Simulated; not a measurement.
# P2Se2Zr2, PBE: a self-consistent calculation at fixed positions

Program: an electronic-structure code (development build), plane waves with its own PAW datasets. The cell is a known structure type with other elements put in, then strained and with its atoms displaced. It was generated, and needn't be a real material.

## Input

Lengths are in Å, energies in eV and positions fractional. Keys for the starting density, mixing and convergence are left out.

```yaml
crystal:
  lattice:
    - [3.699383, -0.011581, -0.004332]
    - [-0.011581, 3.670933, 0.006181]
    - [-0.008974, 0.012805, 7.621018]
  atoms:
    - { symbol: P, position: [0.983361, 0.99722, 0.962263] }
    - { symbol: P, position: [0.486805, 0.460685, 0.973555] }
    - { symbol: Se, position: [0.522813, 0.000574, 0.623931] }
    - { symbol: Se, position: [0.951451, 0.49671, 0.375008] }
    - { symbol: Zr, position: [0.535138, 0.990691, 0.262746] }
    - { symbol: Zr, position: [0.994255, 0.511805, 0.729438] }
kpoints:
  mp_grid: { grid: [5, 5, 3], shift: [0.5, 0.5, 0.5] }
magnetization:
  spin_polarized: false
scf:
  occupations: { method: cold, width: 0.1355 }
  lower_state_search: "off"
hamiltonian:
  pseudopotentials: { kind: paw }
  xc: pbe
basis:
  ecutwfc: 420
```

## Result

- Free energy: -20822.5562 eV per cell, -3470.4260 eV per atom (its zero depends on the PAW datasets)
- Energy extrapolated to zero smearing: -20822.5540 eV per cell
- Valence electrons: 66
- k-points at the start of the run: 38
- Spin: not polarised

Electrons near each atom are the smooth valence density's integral over a sphere (radii in Å: P 1.39, Se 1.40, Zr 1.40). The spheres may overlap, only waves up to 11 Å⁻¹ are summed, and the values aren't ionic charges.

| Atom | Electrons |
|---|---|
| P 1 | 4.76 |
| P 2 | 4.71 |
| Se 3 | 15.36 |
| Se 4 | 15.39 |
| Zr 5 | 10.12 |
| Zr 6 | 10.38 |

Long-wave Fourier components of the smooth valence density, as its integral over the cell times exp(-iG·r), in electrons:

| h k l | d, Å | Re | Im |
|---|---|---|---|
| 0 0 1 | 7.621 | -15.0 | 1.61 |
| 0 0 2 | 3.811 | -9.61 | 1.39 |
| 1 0 0 | 3.699 | -0.19 | 7.42 |
| 0 1 0 | 3.671 | 0.02 | 0.12 |
| 1 0 -1 | 3.331 | -2.51 | -1.06 |
| 1 0 1 | 3.325 | 2.53 | -6.49 |
| 0 1 1 | 3.312 | 0.10 | 3.01 |
| 0 1 -1 | 3.303 | 0.45 | -3.77 |
| 1 0 -2 | 2.657 | 1.47 | -18.9 |
| 1 0 2 | 2.651 | -2.03 | 16.3 |
| 0 1 2 | 2.648 | 0.34 | -18.7 |
| 0 1 -2 | 2.639 | -0.25 | 16.8 |
| 1 -1 0 | 2.614 | -26.5 | -0.68 |
| 1 1 0 | 2.598 | -26.4 | -0.16 |

This state isn't known to be the ground state.
